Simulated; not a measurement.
# Br2Zr, PBE: a self-consistent calculation at fixed positions

Program: an electronic-structure code (development build), plane waves with its own PAW datasets. The cell is a known structure type with other elements put in, then strained and with its atoms displaced. It was generated, and needn't be a real material.

## Input

Lengths are in Å, energies in eV and positions fractional. Keys for the starting density, mixing and convergence are left out.

```yaml
crystal:
  lattice:
    - [3.613712, 0.090249, 0.010076]
    - [-1.728698, 2.927105, -0.04159]
    - [-1.761558, 0.864998, 6.563736]
  atoms:
    - { symbol: Br, position: [0.459561, 0.606972, 0.250706] }
    - { symbol: Zr, position: [0.039526, 0.994636, 0.015387] }
    - { symbol: Br, position: [0.293717, 0.774893, 0.758799] }
kpoints:
  mp_grid: { grid: [6, 6, 3], shift: [0.0, 0.0, 0.5] }
magnetization:
  spin_polarized: false
scf:
  occupations: { method: fermi_dirac }
  lower_state_search: "off"
hamiltonian:
  pseudopotentials: { kind: paw }
  xc: pbe
basis:
  ecutwfc: 420
```

## Result

- Free energy: -9753.4528 eV per cell, -3251.1509 eV per atom (its zero depends on the PAW datasets)
- Energy extrapolated to zero smearing: -9753.4523 eV per cell
- Valence electrons: 26
- k-points at the start of the run: 56
- Spin: not polarised

Electrons near each atom are the smooth valence density's integral over a sphere (radii in Å: Br 1.40, Zr 1.40). The spheres may overlap, only waves up to 11 Å⁻¹ are summed, and the values aren't ionic charges.

| Atom | Electrons |
|---|---|
| Br 1 | 6.36 |
| Zr 2 | 10.35 |
| Br 3 | 6.27 |

Long-wave Fourier components of the smooth valence density, as its integral over the cell times exp(-iG·r), in electrons:

| h k l | d, Å | Re | Im |
|---|---|---|---|
| 0 0 1 | 6.579 | 10.4 | -0.98 |
| 0 0 2 | 3.290 | -0.05 | -0.90 |
| 1 0 0 | 3.114 | 2.25 | -5.21 |
| 1 0 -1 | 3.014 | 3.84 | -3.03 |
| 1 -1 -1 | 2.974 | 3.67 | 3.35 |
| 0 1 0 | 2.946 | 4.07 | 4.58 |
| 1 -1 0 | 2.900 | 4.39 | 0.81 |
| 0 1 1 | 2.824 | 4.59 | 2.10 |
| 1 0 1 | 2.651 | 6.28 | -0.26 |
| 0 1 -1 | 2.572 | 5.55 | -1.21 |
| 1 -1 -2 | 2.553 | 5.52 | -2.08 |
| 1 0 -2 | 2.475 | 6.63 | 2.08 |
| 1 -1 1 | 2.418 | 5.12 | -4.39 |
| 0 1 2 | 2.345 | 4.88 | -3.15 |

This state isn't known to be the ground state.
